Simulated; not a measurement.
# La2Pt6B2, PBE: a self-consistent calculation at fixed positions

Program: an electronic-structure code (development build), plane waves with its own PAW datasets. The cell is disordered. It was generated, and needn't be a real material.

## Input

Lengths are in Å, energies in eV and positions fractional. Keys for the starting density, mixing and convergence are left out.

```yaml
crystal:
  lattice:
    - [5.567326, 0.546696, -0.007264]
    - [-0.669052, 5.504257, 0.823377]
    - [0.070701, 0.577222, 5.527595]
  atoms:
    - { symbol: La, position: [0.703137, 0.289011, 0.329855] }
    - { symbol: La, position: [0.581509, 0.906923, 0.977265] }
    - { symbol: Pt, position: [0.986237, 0.461691, 0.784877] }
    - { symbol: Pt, position: [0.76043, 0.76178, 0.475617] }
    - { symbol: Pt, position: [0.417855, 0.390018, 0.731684] }
    - { symbol: Pt, position: [0.138074, 0.134599, 0.128761] }
    - { symbol: Pt, position: [0.035957, 0.698803, 0.142526] }
    - { symbol: Pt, position: [0.331587, 0.830119, 0.550658] }
    - { symbol: B, position: [0.990039, 0.053895, 0.727946] }
    - { symbol: B, position: [0.338257, 0.481196, 0.082828] }
kpoints:
  mp_grid: { grid: [3, 4, 4], shift: [0.5, 0.5, 0.0] }
magnetization:
  spin_polarized: false
scf:
  occupations: { method: fermi_dirac }
  lower_state_search: "off"
hamiltonian:
  pseudopotentials: { kind: paw }
  xc: pbe
basis:
  ecutwfc: 420
```

## Result

- Free energy: -87949.7535 eV per cell, -8794.9754 eV per atom (its zero depends on the PAW datasets)
- Energy extrapolated to zero smearing: -87949.6633 eV per cell
- Valence electrons: 136
- k-points at the start of the run: 24
- Spin: not polarised

Electrons near each atom are the smooth valence density's integral over a sphere (radii in Å: La 1.40, Pt 1.40, B 1.15). The spheres may overlap, only waves up to 11 Å⁻¹ are summed, and the values aren't ionic charges.

| Atom | Electrons |
|---|---|
| La 1 | 8.45 |
| La 2 | 8.47 |
| Pt 3 | 17.27 |
| Pt 4 | 17.35 |
| Pt 5 | 17.25 |
| Pt 6 | 17.31 |
| Pt 7 | 17.32 |
| Pt 8 | 17.12 |
| B 9 | 2.36 |
| B 10 | 2.89 |

Long-wave Fourier components of the smooth valence density, as the integral over the cell of the density times exp(-iG·r), in electrons:

| h k l | d, Å | Re | Im |
|---|---|---|---|
| 1 0 0 | 5.590 | 12.2 | -9.87 |
| 0 1 0 | 5.430 | -8.33 | 14.0 |
| 0 0 1 | 5.384 | -2.31 | 4.94 |
| 0 1 1 | 4.407 | 6.30 | -37.8 |
| 1 -1 0 | 3.953 | 1.43 | -7.18 |
| 1 0 1 | 3.934 | 23.1 | -25.1 |
| 1 1 0 | 3.840 | -14.4 | -0.25 |
| 1 0 -1 | 3.825 | 13.1 | 2.78 |
| 1 -1 -1 | 3.462 | 11.4 | 5.46 |
| 1 1 1 | 3.459 | -7.84 | 1.30 |
| 0 1 -1 | 3.424 | -9.10 | 2.00 |
| 1 -1 1 | 2.968 | -8.86 | -5.28 |
| 1 1 -1 | 2.874 | -2.54 | 8.80 |
| 2 0 0 | 2.795 | 6.82 | 2.45 |

This state isn't known to be the ground state.
